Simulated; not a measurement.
# NdO3V, PBE: a self-consistent calculation at fixed positions

Program: an electronic-structure code (development build), plane waves with its own PAW datasets. The cell is a slab in vacuum. It was generated, and needn't be a real material.

## Input

Lengths are in Å, energies in eV and positions fractional. Keys for the starting density, mixing and convergence are left out.

```yaml
crystal:
  lattice:
    - [3.890442, 0.0, 0.0]
    - [-0.176835, 5.254818, 0.0]
    - [0.0, 0.0, 14.104779]
  atoms:
    - { symbol: Nd, position: [0.997115, 0.877395, 0.052348] }
    - { symbol: O, position: [0.01942, 0.39943, 0.050013] }
    - { symbol: O, position: [0.521642, 0.634429, 0.152653] }
    - { symbol: O, position: [0.527144, 0.152421, 0.147839] }
    - { symbol: V, position: [0.517408, 0.367756, 0.0499] }
kpoints:
  mp_grid: { grid: [5, 4, 1], shift: [0.0, 0.0, 0.0] }
magnetization:
  spin_polarized: false
scf:
  occupations: { method: fermi_dirac }
  lower_state_search: "off"
hamiltonian:
  pseudopotentials: { kind: paw }
  xc: pbe
basis:
  ecutwfc: 420
```

## Result

- Free energy: -11944.6207 eV per cell, -2388.9241 eV per atom (its zero depends on the PAW datasets)
- Energy extrapolated to zero smearing: -11944.2789 eV per cell
- Valence electrons: 45
- k-points at the start of the run: 11
- Spin: not polarised

Electrons near each atom are the smooth valence density's integral over a sphere (radii in Å: Nd 1.40, O 0.95, V 1.40). The spheres may overlap, only waves up to 11 Å⁻¹ are summed, and the values aren't ionic charges.

| Atom | Electrons |
|---|---|
| Nd 1 | 11.41 |
| O 2 | 5.65 |
| O 3 | 5.43 |
| O 4 | 5.51 |
| V 5 | 12.93 |

Long-wave Fourier components of the smooth valence density, as the integral over the cell of the density times exp(-iG·r), in electrons:

| h k l | d, Å | Re | Im |
|---|---|---|---|
| 0 0 1 | 14.105 | 37.2 | -19.8 |
| 0 0 2 | 7.052 | 19.7 | -28.4 |
| 0 1 0 | 5.255 | -4.82 | -4.44 |
| 0 1 1 | 4.924 | -5.68 | -2.48 |
| 0 1 -1 | 4.924 | -3.00 | -6.00 |
| 0 0 3 | 4.702 | 4.56 | -24.3 |
| 0 1 2 | 4.214 | -5.87 | -0.71 |
| 0 1 -2 | 4.214 | -0.64 | -6.46 |
| 1 0 0 | 3.888 | -6.12 | 2.14 |
| 1 0 1 | 3.748 | -0.80 | 8.17 |
| 1 0 -1 | 3.748 | -3.65 | -5.29 |
| 0 0 4 | 3.526 | -1.31 | -15.4 |
| 0 1 3 | 3.504 | -5.77 | 0.89 |
| 0 1 -3 | 3.504 | 1.37 | -5.76 |

This state isn't known to be the ground state. Spin polarisation was switched off, and a magnetic state may lie much lower.
